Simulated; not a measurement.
# Fe2Al4O8, a composed functional: a self-consistent calculation at fixed positions

Program: an electronic-structure code (development build), plane waves with its own PAW datasets. The cell is strained, with displaced atoms. It was generated, and needn't be a real material.

## Input

Lengths are in Å, energies in eV and positions fractional. Keys for the starting density, mixing and convergence are left out.

```yaml
crystal:
  lattice:
    - [-0.090565, 4.216624, 3.996812]
    - [4.266834, -0.073166, 3.979413]
    - [4.312361, 4.244752, -0.118693]
  atoms:
    - { symbol: Fe, position: [0.135961, 0.118638, 0.104743] }
    - { symbol: Fe, position: [0.88727, 0.854761, 0.871665] }
    - { symbol: Al, position: [0.49089, 0.499473, 0.492916] }
    - { symbol: Al, position: [0.000726, 0.489412, 0.494999] }
    - { symbol: Al, position: [0.527867, 0.522069, 0.969703] }
    - { symbol: Al, position: [0.480516, 0.018551, 0.504809] }
    - { symbol: O, position: [0.248988, 0.26598, 0.26915] }
    - { symbol: O, position: [0.31045, 0.745219, 0.739478] }
    - { symbol: O, position: [0.260549, 0.262153, 0.709886] }
    - { symbol: O, position: [0.717171, 0.286309, 0.756552] }
    - { symbol: O, position: [0.728627, 0.259221, 0.241892] }
    - { symbol: O, position: [0.749079, 0.724185, 0.750075] }
    - { symbol: O, position: [0.258808, 0.707138, 0.244005] }
    - { symbol: O, position: [0.783465, 0.753593, 0.241673] }
kpoints:
  mp_grid: { grid: [4, 4, 4], shift: [0.5, 0.0, 0.0] }
magnetization:
  spin_polarized: false
scf:
  occupations: { method: fermi_dirac }
  lower_state_search: "off"
hamiltonian:
  pseudopotentials: { kind: paw }
  xc: { exchange: { b88: 0.45, rpbe: 0.55 }, correlation: vwn5 }
basis:
  ecutwfc: 420
```

## Result

- Free energy: -15866.7252 eV per cell, -1133.3375 eV per atom (its zero depends on the PAW datasets)
- Energy extrapolated to zero smearing: -15866.4878 eV per cell
- Valence electrons: 92
- k-points at the start of the run: 32
- Spin: not polarised

Electrons near each atom are the smooth valence density's integral over a sphere (radii in Å: Fe 1.40, Al 1.40, O 0.95). The spheres may overlap, only waves up to 11 Å⁻¹ are summed, and the values aren't ionic charges.

| Atom | Electrons |
|---|---|
| Fe 1 | 15.74 |
| Fe 2 | 16.02 |
| Al 3 | 2.59 |
| Al 4 | 2.96 |
| Al 5 | 3.58 |
| Al 6 | 3.04 |
| O 7 | 5.78 |
| O 8 | 5.84 |
| O 9 | 5.86 |
| O 10 | 5.78 |
| O 11 | 5.77 |
| O 12 | 5.89 |
| O 13 | 5.80 |
| O 14 | 5.74 |

Long-wave Fourier components of the smooth valence density, as its integral over the cell times exp(-iG·r), in electrons:

| h k l | d, Å | Re | Im |
|---|---|---|---|
| 0 0 1 | 4.939 | 16.2 | 1.51 |
| 1 0 0 | 4.890 | 13.2 | -1.29 |
| 0 1 0 | 4.865 | 10.7 | 1.35 |
| 1 1 1 | 4.752 | -8.61 | -1.87 |
| 0 1 1 | 4.333 | -0.09 | 1.46 |
| 1 0 1 | 4.266 | 1.05 | -0.54 |
| 1 1 0 | 4.045 | -1.24 | 0.81 |
| 1 -1 0 | 3.057 | 23.7 | -4.25 |
| 1 1 2 | 3.023 | -22.9 | -3.90 |
| 1 0 -1 | 3.006 | 23.3 | 2.54 |
| 0 1 -1 | 2.972 | 23.0 | 2.24 |
| 1 2 1 | 2.910 | -23.1 | -1.11 |
| 2 1 1 | 2.900 | -23.2 | -1.85 |
| 1 -1 -1 | 2.618 | 12.5 | -4.14 |

This state isn't known to be the ground state.
